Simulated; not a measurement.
# CrO6, r2SCAN: a self-consistent calculation at fixed positions

Program: an electronic-structure code (development build), plane waves with its own PAW datasets. The cell is a crystal's, with a point defect. It was generated, and needn't be a real material.

## Input

Lengths are in Å, energies in eV and positions fractional. Keys for the starting density, mixing and convergence are left out.

```yaml
crystal:
  lattice:
    - [2.436567, 4.221173, -0.018221]
    - [-2.322456, 4.155291, 0.035194]
    - [-0.04936, 0.009055, 4.214144]
  atoms:
    - { symbol: Cr, position: [0.337657, 0.341426, 0.239373] }
    - { symbol: O, position: [0.322197, 0.678523, 0.997748] }
    - { symbol: O, position: [0.342605, 0.988144, 0.48765] }
    - { symbol: O, position: [0.995145, 0.348227, 0.994116] }
    - { symbol: O, position: [0.661311, 0.349537, 0.494576] }
    - { symbol: O, position: [0.661309, 0.007035, 0.004197] }
    - { symbol: O, position: [0.01887, 0.656661, 0.493061] }
kpoints:
  mp_grid: { grid: [4, 5, 4], shift: [0.5, 0.0, 0.5] }
magnetization:
  spin_polarized: false
scf:
  occupations: { method: fermi_dirac, width: 0.1222 }
  lower_state_search: "off"
hamiltonian:
  pseudopotentials: { kind: paw }
  xc: r2scan
basis:
  ecutwfc: 500
```

## Result

- Free energy: -6772.5954 eV per cell, -967.5136 eV per atom (its zero depends on the PAW datasets)
- Energy extrapolated to zero smearing: -6772.3275 eV per cell
- Valence electrons: 50
- k-points at the start of the run: 40
- Spin: not polarised

Electrons near each atom are the smooth valence density's integral over a sphere (radii in Å: Cr 1.40, O 0.95). The spheres may overlap, only waves up to 11 Å⁻¹ are summed, and the values aren't ionic charges.

| Atom | Electrons |
|---|---|
| Cr 1 | 14.64 |
| O 2 | 5.28 |
| O 3 | 5.23 |
| O 4 | 5.23 |
| O 5 | 5.25 |
| O 6 | 5.28 |
| O 7 | 5.28 |

Long-wave Fourier components of the smooth valence density, as its integral over the cell times exp(-iG·r), in electrons:

| h k l | d, Å | Re | Im |
|---|---|---|---|
| 0 0 1 | 4.213 | 0.75 | -11.4 |
| 1 1 0 | 4.187 | -4.56 | 9.67 |
| 1 0 0 | 4.186 | -5.91 | -9.81 |
| 0 1 0 | 4.088 | -6.58 | -8.27 |
| 1 0 -1 | 2.997 | 7.96 | -5.20 |
| 1 1 1 | 2.977 | 7.59 | 4.93 |
| 0 1 1 | 2.967 | -7.24 | 3.82 |
| 1 1 -1 | 2.963 | -8.97 | -3.12 |
| 1 0 1 | 2.943 | -7.56 | 4.82 |
| 0 1 -1 | 2.902 | 7.60 | -5.23 |
| 2 1 0 | 2.437 | -2.03 | -0.53 |
| 1 2 0 | 2.379 | -2.25 | -0.35 |
| 1 -1 0 | 2.378 | -4.39 | -0.08 |
| 2 1 -1 | 2.117 | 0.14 | -9.89 |

This state isn't known to be the ground state.
